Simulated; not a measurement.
# Br4Zn8N4, PBE: a self-consistent calculation at fixed positions

Program: an electronic-structure code (development build), plane waves with its own PAW datasets. The cell matches entry 4003882 of the Crystallography Open Database, at 1.042 times its volume per atom.

## Input

Lengths are in Å, energies in eV and positions fractional. Keys for the starting density, mixing and convergence are left out.

```yaml
crystal:
  lattice:
    - [6.308952, 0.0, 0.0]
    - [0.0, 7.756908, 0.0]
    - [0.0, 0.0, 6.179163]
  atoms:
    - { symbol: Br, position: [0.41911, 0.37961, 0.37573] }
    - { symbol: Br, position: [0.58089, 0.62039, 0.87573] }
    - { symbol: Br, position: [0.08089, 0.87961, 0.87573] }
    - { symbol: Br, position: [0.91911, 0.12039, 0.37573] }
    - { symbol: Zn, position: [0.63142, 0.68223, 0.344] }
    - { symbol: Zn, position: [0.36858, 0.31777, 0.844] }
    - { symbol: Zn, position: [0.86858, 0.18223, 0.844] }
    - { symbol: Zn, position: [0.13142, 0.81777, 0.344] }
    - { symbol: Zn, position: [0.482, 0.96882, 0.6555] }
    - { symbol: Zn, position: [0.518, 0.03118, 0.1555] }
    - { symbol: Zn, position: [0.018, 0.46882, 0.1555] }
    - { symbol: Zn, position: [0.982, 0.53118, 0.6555] }
    - { symbol: "N", position: [0.432, 0.8735, 0.3745] }
    - { symbol: "N", position: [0.568, 0.1265, 0.8745] }
    - { symbol: "N", position: [0.068, 0.3735, 0.8745] }
    - { symbol: "N", position: [0.932, 0.6265, 0.3745] }
kpoints:
  mp_grid: { grid: [3, 3, 3], shift: [0.5, 0.0, 0.5] }
magnetization:
  spin_polarized: false
scf:
  occupations: { method: fermi_dirac }
  lower_state_search: "off"
hamiltonian:
  pseudopotentials: { kind: paw }
  xc: pbe
basis:
  ecutwfc: 420
```

## Result

- Free energy: -39226.9215 eV per cell, -2451.6826 eV per atom (its zero depends on the PAW datasets)
- Energy extrapolated to zero smearing: -39226.9215 eV per cell
- Valence electrons: 144
- k-points at the start of the run: 8
- Spin: not polarised

Electrons near each atom are the smooth valence density's integral over a sphere (radii in Å: Br 1.40, Zn 1.40, N 1.02). The spheres may overlap, only waves up to 11 Å⁻¹ are summed, and the values aren't ionic charges.

| Atom | Electrons |
|---|---|
| Br 1 | 6.06 |
| Br 2 | 6.06 |
| Br 3 | 6.06 |
| Br 4 | 6.06 |
| Zn 5 | 11.46 |
| Zn 6 | 11.46 |
| Zn 7 | 11.46 |
| Zn 8 | 11.46 |
| Zn 9 | 11.60 |
| Zn 10 | 11.60 |
| Zn 11 | 11.60 |
| Zn 12 | 11.60 |
| N 13 | 4.91 |
| N 14 | 4.91 |
| N 15 | 4.91 |
| N 16 | 4.91 |

Long-wave Fourier components of the smooth valence density, as its integral over the cell times exp(-iG·r), in electrons:

| h k l | d, Å | Re | Im |
|---|---|---|---|
| 1 1 0 | 4.894 | -26.7 | 0.00 |
| 1 -1 0 | 4.894 | -26.7 | 0.00 |
| 0 1 1 | 4.833 | 23.4 | -24.1 |
| 0 1 -1 | 4.833 | -23.4 | -24.1 |
| 0 2 0 | 3.878 | 10.6 | 0.00 |
| 1 1 1 | 3.837 | -5.29 | 7.86 |
| 1 1 -1 | 3.837 | 5.29 | 7.86 |
| 1 -1 1 | 3.837 | -5.29 | 7.86 |
| 1 -1 -1 | 3.837 | 5.29 | 7.86 |
| 1 2 0 | 3.304 | 33.8 | 0.00 |
| 1 -2 0 | 3.304 | -33.8 | 0.00 |
| 2 0 0 | 3.155 | 46.9 | 0.00 |
| 0 0 2 | 3.090 | -25.6 | 26.5 |
| 2 1 0 | 2.922 | 27.5 | 0.00 |

This state isn't known to be the ground state.
